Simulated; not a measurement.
# Dy2P2O8, a composed functional: a self-consistent calculation at fixed positions

Program: an electronic-structure code (development build), plane waves with its own PAW datasets. The cell is disordered. It was generated, and needn't be a real material.

## Input

Lengths are in Å, energies in eV and positions fractional. Keys for the starting density, mixing and convergence are left out.

```yaml
crystal:
  lattice:
    - [6.072791, -2.939532, 0.500965]
    - [1.004504, 4.165244, -0.027913]
    - [0.647414, 0.325094, 5.788664]
  atoms:
    - { symbol: Dy, position: [0.045873, 0.23733, 0.36001] }
    - { symbol: Dy, position: [0.467662, 0.906648, 0.480831] }
    - { symbol: P, position: [0.721017, 0.251749, 0.032502] }
    - { symbol: P, position: [0.376252, 0.512737, 0.948803] }
    - { symbol: O, position: [0.160111, 0.084418, 0.854558] }
    - { symbol: O, position: [0.135695, 0.505979, 0.750049] }
    - { symbol: O, position: [0.380955, 0.025771, 0.04759] }
    - { symbol: O, position: [0.797728, 0.63735, 0.271587] }
    - { symbol: O, position: [0.784145, 0.764507, 0.965381] }
    - { symbol: O, position: [0.932661, 0.673891, 0.641446] }
    - { symbol: O, position: [0.034318, 0.683068, 0.009705] }
    - { symbol: O, position: [0.669993, 0.460825, 0.617146] }
kpoints:
  mp_grid: { grid: [3, 4, 3], shift: [0.5, 0.5, 0.0] }
magnetization:
  spin_polarized: false
scf:
  occupations: { method: fermi_dirac, width: 0.0256 }
  lower_state_search: standard
hamiltonian:
  pseudopotentials: { kind: paw }
  xc: { exchange: r2scan, correlation: pbesol }
basis:
  ecutwfc: 500
```

## Result

- Free energy: -27306.2932 eV per cell, -2275.5244 eV per atom (its zero depends on the PAW datasets)
- Energy extrapolated to zero smearing: -27306.2510 eV per cell
- Valence electrons: 98
- k-points at the start of the run: 18
- Spin: not polarised

Electrons near each atom are the smooth valence density's integral over a sphere (radii in Å: Dy 1.40, P 1.39, O 0.95). The spheres may overlap, only waves up to 11 Å⁻¹ are summed, and the values aren't ionic charges.

| Atom | Electrons |
|---|---|
| Dy 1 | 17.60 |
| Dy 2 | 17.63 |
| P 3 | 4.05 |
| P 4 | 4.19 |
| O 5 | 5.40 |
| O 6 | 5.45 |
| O 7 | 5.51 |
| O 8 | 5.42 |
| O 9 | 5.40 |
| O 10 | 5.38 |
| O 11 | 5.38 |
| O 12 | 5.42 |

Long-wave Fourier components of the smooth valence density, as its integral over the cell times exp(-iG·r), in electrons:

| h k l | d, Å | Re | Im |
|---|---|---|---|
| 1 0 0 | 6.516 | 9.47 | -3.28 |
| 0 0 1 | 5.734 | -9.35 | -3.02 |
| 1 0 1 | 4.718 | 8.83 | -4.09 |
| 0 1 0 | 4.162 | 3.09 | 4.37 |
| 1 0 -1 | 3.984 | 3.09 | 1.64 |
| 1 -1 0 | 3.935 | -5.61 | -0.53 |
| 0 1 1 | 3.558 | -11.9 | -3.87 |
| 2 0 0 | 3.258 | 16.3 | -2.73 |
| 1 -1 -1 | 3.246 | -0.48 | -12.8 |
| 1 -1 1 | 3.243 | 18.5 | -14.8 |
| 0 1 -1 | 3.206 | 5.04 | 10.4 |
| 1 1 0 | 3.195 | -24.9 | -20.8 |
| 2 0 1 | 3.064 | -15.1 | -5.54 |
| 1 1 1 | 3.012 | -7.62 | 23.7 |

This state isn't known to be the ground state.
